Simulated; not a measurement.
# Sc7Ru7, r2SCAN: a self-consistent calculation at fixed positions

Program: an electronic-structure code (development build), plane waves with its own PAW datasets. The cell is a slab in vacuum. It was generated, and needn't be a real material.

## Input

Lengths are in Å, energies in eV and positions fractional. Keys for the starting density, mixing and convergence are left out.

```yaml
crystal:
  lattice:
    - [3.280957, 0.0, 0.0]
    - [0.001576, -3.273696, 0.0]
    - [0.0, 0.0, 30.62493]
  atoms:
    - { symbol: Sc, position: [0.54136, 0.513757, 0.083591] }
    - { symbol: Sc, position: [0.49362, 0.492842, 0.187192] }
    - { symbol: Sc, position: [0.475355, 0.507024, 0.295229] }
    - { symbol: Sc, position: [0.496145, 0.472357, 0.404074] }
    - { symbol: Sc, position: [0.47213, 0.444759, 0.506671] }
    - { symbol: Sc, position: [0.523595, 0.493036, 0.616447] }
    - { symbol: Sc, position: [0.467974, 0.462508, 0.729913] }
    - { symbol: Ru, position: [0.003236, 0.010016, 0.031408] }
    - { symbol: Ru, position: [0.982128, 0.977983, 0.133747] }
    - { symbol: Ru, position: [0.962636, 0.984619, 0.242865] }
    - { symbol: Ru, position: [0.978747, 0.984716, 0.351868] }
    - { symbol: Ru, position: [0.954661, 0.050394, 0.454308] }
    - { symbol: Ru, position: [0.963662, 0.979727, 0.563248] }
    - { symbol: Ru, position: [0.956456, 0.980999, 0.67607] }
kpoints:
  mp_grid: { grid: [6, 6, 1], shift: [0.0, 0.5, 0.0] }
magnetization:
  spin_polarized: false
scf:
  occupations: { method: fermi_dirac }
  lower_state_search: "off"
hamiltonian:
  pseudopotentials: { kind: paw }
  xc: r2scan
basis:
  ecutwfc: 500
```

## Result

- Free energy: -56222.4834 eV per cell, -4015.8917 eV per atom (its zero depends on the PAW datasets)
- Energy extrapolated to zero smearing: -56222.2499 eV per cell
- Valence electrons: 189
- k-points at the start of the run: 18
- Spin: not polarised

Electrons near each atom are the smooth valence density's integral over a sphere (radii in Å: Sc 1.40, Ru 1.40). The spheres may overlap, only waves up to 11 Å⁻¹ are summed, and the values aren't ionic charges.

| Atom | Electrons |
|---|---|
| Sc 1 | 9.76 |
| Sc 2 | 9.65 |
| Sc 3 | 9.65 |
| Sc 4 | 9.80 |
| Sc 5 | 9.71 |
| Sc 6 | 9.61 |
| Sc 7 | 9.45 |
| Ru 8 | 14.84 |
| Ru 9 | 15.15 |
| Ru 10 | 15.09 |
| Ru 11 | 15.09 |
| Ru 12 | 15.22 |
| Ru 13 | 15.09 |
| Ru 14 | 15.02 |

Long-wave Fourier components of the smooth valence density, as its integral over the cell times exp(-iG·r), in electrons:

| h k l | d, Å | Re | Im |
|---|---|---|---|
| 0 0 1 | 30.625 | -38.5 | -41.4 |
| 0 0 2 | 15.312 | 1.47 | -38.6 |
| 0 0 3 | 10.208 | 12.3 | -17.2 |
| 0 0 4 | 7.656 | 0.13 | 0.22 |
| 0 0 5 | 6.125 | -7.89 | -8.60 |
| 0 0 6 | 5.104 | -2.31 | -13.9 |
| 0 0 7 | 4.375 | 10.1 | -2.63 |
| 0 0 8 | 3.828 | -0.76 | 1.47 |
| 0 0 9 | 3.403 | 7.76 | -23.9 |
| 1 0 0 | 3.281 | 24.9 | 11.8 |
| 0 1 0 | 3.274 | 25.7 | -2.66 |
| 1 0 1 | 3.262 | 1.53 | -13.5 |
| 1 0 -1 | 3.262 | -2.45 | 5.51 |
| 0 1 1 | 3.255 | 0.43 | -4.07 |

This state isn't known to be the ground state.
